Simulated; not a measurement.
# Cl8Mg4, r2SCAN: a self-consistent calculation at fixed positions

Program: an electronic-structure code (development build), plane waves with its own PAW datasets. The cell is strained, with displaced atoms. It was generated, and needn't be a real material.

## Input

Lengths are in Å, energies in eV and positions fractional. Keys for the starting density, mixing and convergence are left out.

```yaml
crystal:
  lattice:
    - [5.523847, 3.216403, -0.047449]
    - [-3.700646, 6.464124, -0.104377]
    - [1.845147, 0.976084, 6.105905]
  atoms:
    - { symbol: Cl, position: [0.234168, 0.254415, 0.813127] }
    - { symbol: Cl, position: [0.244574, 0.742254, 0.783394] }
    - { symbol: Cl, position: [0.734633, 0.023588, 0.817113] }
    - { symbol: Cl, position: [0.739123, 0.498934, 0.825421] }
    - { symbol: Cl, position: [0.256364, 0.518204, 0.19006] }
    - { symbol: Cl, position: [0.276775, 0.002041, 0.189739] }
    - { symbol: Cl, position: [0.772345, 0.24505, 0.177024] }
    - { symbol: Cl, position: [0.790832, 0.752747, 0.182552] }
    - { symbol: Mg, position: [0.023401, 0.002011, 0.975482] }
    - { symbol: Mg, position: [0.999624, 0.523286, 0.005056] }
    - { symbol: Mg, position: [0.515083, 0.748582, 0.982135] }
    - { symbol: Mg, position: [0.517901, 0.246723, 0.991192] }
kpoints:
  mp_grid: { grid: [3, 3, 3], shift: [0.5, 0.5, 0.0] }
magnetization:
  spin_polarized: false
scf:
  occupations: { method: fermi_dirac }
  lower_state_search: "off"
hamiltonian:
  pseudopotentials: { kind: paw }
  xc: r2scan
basis:
  ecutwfc: 500
```

## Result

- Free energy: -16397.7926 eV per cell, -1366.4827 eV per atom (its zero depends on the PAW datasets)
- Energy extrapolated to zero smearing: -16397.7926 eV per cell
- Valence electrons: 96
- k-points at the start of the run: 14
- Spin: not polarised

Electrons near each atom are the smooth valence density's integral over a sphere (radii in Å: Cl 1.28, Mg 1.40). The spheres may overlap, only waves up to 11 Å⁻¹ are summed, and the values aren't ionic charges.

| Atom | Electrons |
|---|---|
| Cl 1 | 6.34 |
| Cl 2 | 6.33 |
| Cl 3 | 6.40 |
| Cl 4 | 6.39 |
| Cl 5 | 6.33 |
| Cl 6 | 6.32 |
| Cl 7 | 6.36 |
| Cl 8 | 6.37 |
| Mg 9 | 9.18 |
| Mg 10 | 9.40 |
| Mg 11 | 9.09 |
| Mg 12 | 9.36 |

Long-wave Fourier components of the smooth valence density, as its integral over the cell times exp(-iG·r), in electrons:

| h k l | d, Å | Re | Im |
|---|---|---|---|
| 0 1 0 | 7.446 | -0.01 | 0.82 |
| 0 0 1 | 6.119 | 53.2 | 2.65 |
| 1 0 0 | 6.064 | 0.95 | 0.34 |
| 1 0 1 | 5.210 | 0.55 | 1.18 |
| 0 1 -1 | 4.794 | -0.83 | -1.15 |
| 1 1 0 | 4.739 | 0.75 | 0.87 |
| 1 -1 0 | 4.666 | -2.61 | -2.01 |
| 0 1 1 | 4.665 | 0.47 | 0.75 |
| 1 -1 1 | 4.289 | -1.68 | -0.97 |
| 1 1 1 | 4.249 | 0.76 | 2.25 |
| 1 0 -1 | 3.754 | 0.11 | 3.43 |
| 0 2 0 | 3.723 | -0.59 | -5.69 |
| 1 1 -1 | 3.389 | -1.53 | -2.06 |
| 1 -1 -1 | 3.316 | 0.62 | -3.57 |

This state isn't known to be the ground state.
